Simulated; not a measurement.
# SbFe2Na3O6, PBE: a self-consistent calculation at fixed positions

Program: an electronic-structure code (development build), plane waves with its own PAW datasets. The cell is strained, with displaced atoms. It was generated, and needn't be a real material.

## Input

Lengths are in Å, energies in eV and positions fractional. Keys for the starting density, mixing and convergence are left out.

```yaml
crystal:
  lattice:
    - [2.767545, 4.83651, -0.028613]
    - [2.58991, -4.733863, -0.028378]
    - [1.848756, 0.034457, -5.431536]
  atoms:
    - { symbol: Sb, position: [0.002583, 0.00035, 0.001998] }
    - { symbol: Fe, position: [0.665297, 0.328961, 0.995749] }
    - { symbol: Fe, position: [0.328168, 0.664962, 0.004575] }
    - { symbol: Na, position: [0.500892, 0.503885, 0.502433] }
    - { symbol: Na, position: [0.834137, 0.181797, 0.497298] }
    - { symbol: Na, position: [0.174304, 0.828089, 0.498971] }
    - { symbol: O, position: [0.620434, 0.931139, 0.214287] }
    - { symbol: O, position: [0.066811, 0.384608, 0.789616] }
    - { symbol: O, position: [0.372167, 0.064006, 0.795436] }
    - { symbol: O, position: [0.927201, 0.618011, 0.208602] }
    - { symbol: O, position: [0.748954, 0.741298, 0.808022] }
    - { symbol: O, position: [0.247713, 0.252888, 0.196375] }
kpoints:
  mp_grid: { grid: [4, 4, 4], shift: [0.0, 0.5, 0.0] }
magnetization:
  spin_polarized: false
scf:
  occupations: { method: fermi_dirac }
  lower_state_search: "off"
hamiltonian:
  pseudopotentials: { kind: paw }
  xc: pbe
basis:
  ecutwfc: 420
```

## Result

- Free energy: -23308.7838 eV per cell, -1942.3986 eV per atom (its zero depends on the PAW datasets)
- Energy extrapolated to zero smearing: -23308.7263 eV per cell
- Valence electrons: 110
- k-points at the start of the run: 32
- Spin: not polarised

Electrons near each atom are the smooth valence density's integral over a sphere (radii in Å: Sb 1.40, Fe 1.40, Na 1.40, O 0.95). The spheres may overlap, only waves up to 11 Å⁻¹ are summed, and the values aren't ionic charges.

| Atom | Electrons |
|---|---|
| Sb 1 | 13.80 |
| Fe 2 | 15.57 |
| Fe 3 | 15.54 |
| Na 4 | 8.47 |
| Na 5 | 8.44 |
| Na 6 | 8.44 |
| O 7 | 5.65 |
| O 8 | 5.66 |
| O 9 | 5.68 |
| O 10 | 5.68 |
| O 11 | 5.66 |
| O 12 | 5.68 |

Long-wave Fourier components of the smooth valence density, as its integral over the cell times exp(-iG·r), in electrons:

| h k l | d, Å | Re | Im |
|---|---|---|---|
| 0 0 1 | 5.412 | 26.1 | -0.38 |
| 1 -1 0 | 4.783 | -1.14 | -0.30 |
| 1 0 0 | 4.534 | -0.16 | -0.59 |
| 0 1 0 | 4.402 | -1.53 | -0.08 |
| 1 0 1 | 4.134 | -0.28 | -0.46 |
| 0 1 1 | 4.035 | 0.55 | -0.71 |
| 1 -1 -1 | 3.585 | -1.55 | -0.55 |
| 1 -1 1 | 3.583 | 0.69 | -0.73 |
| 1 0 -1 | 3.056 | -2.58 | -0.18 |
| 0 1 -1 | 3.014 | -2.86 | 0.34 |
| 2 -1 0 | 2.741 | 7.99 | 0.34 |
| 0 0 2 | 2.706 | 27.4 | 0.40 |
| 1 0 2 | 2.705 | -6.10 | -0.70 |
| 0 1 2 | 2.677 | -4.07 | 0.23 |

This state isn't known to be the ground state.
